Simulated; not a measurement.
# K4Ge2As4, a composed functional: a self-consistent calculation at fixed positions

Program: an electronic-structure code (development build), plane waves with its own PAW datasets. The cell is a slab in vacuum. It was generated, and needn't be a real material.

## Input

Lengths are in Å, energies in eV and positions fractional. Keys for the starting density, mixing and convergence are left out.

```yaml
crystal:
  lattice:
    - [7.107851, 0.0, 0.0]
    - [-3.650464, 7.169812, 0.0]
    - [0.0, 0.0, 21.81155747]
  atoms:
    - { symbol: K, position: [0.498066, 0.326966, 0.59682275] }
    - { symbol: K, position: [0.27043, 0.243791, 0.40411224] }
    - { symbol: K, position: [0.928655, 0.550115, 0.45655009] }
    - { symbol: K, position: [0.849838, 0.000399, 0.53704801] }
    - { symbol: Ge, position: [0.339664, 0.667369, 0.57264809] }
    - { symbol: Ge, position: [0.459205, 0.895249, 0.43210987] }
    - { symbol: As, position: [0.303889, 0.93687, 0.52751788] }
    - { symbol: As, position: [0.477136, 0.638194, 0.46772812] }
    - { symbol: As, position: [0.747619, 0.162704, 0.38970165] }
    - { symbol: As, position: [0.04658, 0.393968, 0.61029835] }
kpoints:
  mp_grid: { grid: [3, 3, 1], shift: [0.0, 0.5, 0.0] }
magnetization:
  spin_polarized: false
scf:
  occupations: { method: cold, width: 0.065 }
  lower_state_search: "off"
hamiltonian:
  pseudopotentials: { kind: paw }
  xc:
    exchange: { pbe: { weight: 1.0, kappa: 0.619, mu: 0.2497 } }
    correlation: pbe
efield:
  axis: 3
  dipole_correction: true
  amplitude: -0.049
basis:
  ecutwfc: 420
```

## Result

- Free energy: -34246.6435 eV per cell, -3424.6644 eV per atom (its zero depends on the PAW datasets)
- Energy extrapolated to zero smearing: -34246.6411 eV per cell
- Valence electrons: 124
- k-points at the start of the run: 5
- Spin: not polarised

Electrons near each atom are the smooth valence density's integral over a sphere (radii in Å: K 1.40, Ge 1.40, As 1.40). The spheres may overlap, only waves up to 11 Å⁻¹ are summed, and the values aren't ionic charges.

| Atom | Electrons |
|---|---|
| K 1 | 7.82 |
| K 2 | 7.83 |
| K 3 | 7.84 |
| K 4 | 7.84 |
| Ge 5 | 12.90 |
| Ge 6 | 13.10 |
| As 7 | 14.05 |
| As 8 | 14.15 |
| As 9 | 13.90 |
| As 10 | 13.88 |

Long-wave Fourier components of the smooth valence density, as its integral over the cell times exp(-iG·r), in electrons:

| h k l | d, Å | Re | Im |
|---|---|---|---|
| 0 0 1 | 21.812 | -109 | -0.34 |
| 0 0 2 | 10.906 | 70.2 | 0.82 |
| 0 0 3 | 7.271 | -24.0 | -1.48 |
| 0 1 0 | 7.170 | 1.04 | 2.24 |
| 0 1 1 | 6.811 | -4.65 | -20.4 |
| 0 1 -1 | 6.811 | 0.11 | 5.79 |
| 1 -1 0 | 6.402 | -29.3 | 28.9 |
| 1 0 0 | 6.334 | -21.3 | -17.1 |
| 1 -1 1 | 6.143 | 23.4 | -22.2 |
| 1 -1 -1 | 6.143 | 26.0 | -26.2 |
| 1 0 1 | 6.083 | 32.7 | 24.6 |
| 1 0 -1 | 6.083 | 9.03 | 8.54 |
| 0 1 2 | 5.991 | 8.49 | 37.9 |
| 0 1 -2 | 5.991 | 2.01 | 0.71 |

This state isn't known to be the ground state.
